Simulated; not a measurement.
# Au2Rb2I6, a composed functional: a self-consistent calculation at fixed positions

Program: an electronic-structure code (development build), plane waves with its own PAW datasets. The cell is a slab in vacuum. It was generated, and needn't be a real material.

## Input

Lengths are in Å, energies in eV and positions fractional. Keys for the starting density, mixing and convergence are left out.

```yaml
crystal:
  lattice:
    - [7.877504, 0.0, 0.0]
    - [3.760461, -7.880425, 0.0]
    - [0.0, 0.0, 21.9220456]
  atoms:
    - { symbol: Au, position: [0.148214, 0.091265, 0.46969566] }
    - { symbol: Au, position: [0.867849, 0.728146, 0.61226246] }
    - { symbol: Rb, position: [0.799476, 0.802002, 0.39587689] }
    - { symbol: Rb, position: [0.526333, 0.385522, 0.55774295] }
    - { symbol: I, position: [0.347679, 0.214449, 0.41235447] }
    - { symbol: I, position: [0.260813, 0.844494, 0.39085019] }
    - { symbol: I, position: [0.991371, 0.956382, 0.53530167] }
    - { symbol: I, position: [0.067356, 0.330809, 0.55043048] }
    - { symbol: I, position: [0.780854, 0.364005, 0.38773754] }
    - { symbol: I, position: [0.551579, 0.797655, 0.55992061] }
kpoints:
  mp_grid: { grid: [3, 3, 1], shift: [0.0, 0.5, 0.0] }
magnetization:
  spin_polarized: false
scf:
  occupations: { method: cold, width: 0.0492 }
  lower_state_search: "off"
hamiltonian:
  pseudopotentials: { kind: paw }
  xc: { exchange: r2scan, correlation: pbe }
efield:
  axis: 3
  dipole_correction: true
basis:
  ecutwfc: 500
```

## Result

- Free energy: -78048.8968 eV per cell, -7804.8897 eV per atom (its zero depends on the PAW datasets)
- Energy extrapolated to zero smearing: -78048.8968 eV per cell
- Valence electrons: 158
- k-points at the start of the run: 5
- Spin: not polarised

Electrons near each atom are the smooth valence density's integral over a sphere (radii in Å: Au 1.40, Rb 1.40, I 1.40). The spheres may overlap, only waves up to 11 Å⁻¹ are summed, and the values aren't ionic charges.

| Atom | Electrons |
|---|---|
| Au 1 | 18.00 |
| Au 2 | 17.70 |
| Rb 3 | 7.45 |
| Rb 4 | 7.45 |
| I 5 | 15.11 |
| I 6 | 15.11 |
| I 7 | 15.18 |
| I 8 | 15.13 |
| I 9 | 15.07 |
| I 10 | 15.10 |

Long-wave Fourier components of the smooth valence density, as the integral over the cell of the density times exp(-iG·r), in electrons:

| h k l | d, Å | Re | Im |
|---|---|---|---|
| 0 0 1 | 21.922 | -136 | -8.95 |
| 0 0 2 | 10.961 | 81.1 | 10.2 |
| 0 1 0 | 7.880 | 22.9 | 1.28 |
| 0 1 1 | 7.416 | -39.0 | -3.61 |
| 0 1 -1 | 7.416 | -6.01 | 7.71 |
| 0 0 3 | 7.307 | -17.4 | -1.07 |
| 1 0 0 | 7.109 | 24.7 | -5.90 |
| 1 1 0 | 6.982 | -12.1 | -31.7 |
| 1 0 1 | 6.763 | -35.6 | 15.8 |
| 1 0 -1 | 6.763 | -8.98 | 1.21 |
| 1 1 1 | 6.653 | -2.73 | 15.2 |
| 1 1 -1 | 6.653 | 22.4 | 42.9 |
| 0 1 2 | 6.398 | 47.3 | -0.20 |
| 0 1 -2 | 6.398 | -4.98 | -19.5 |

This state isn't known to be the ground state.
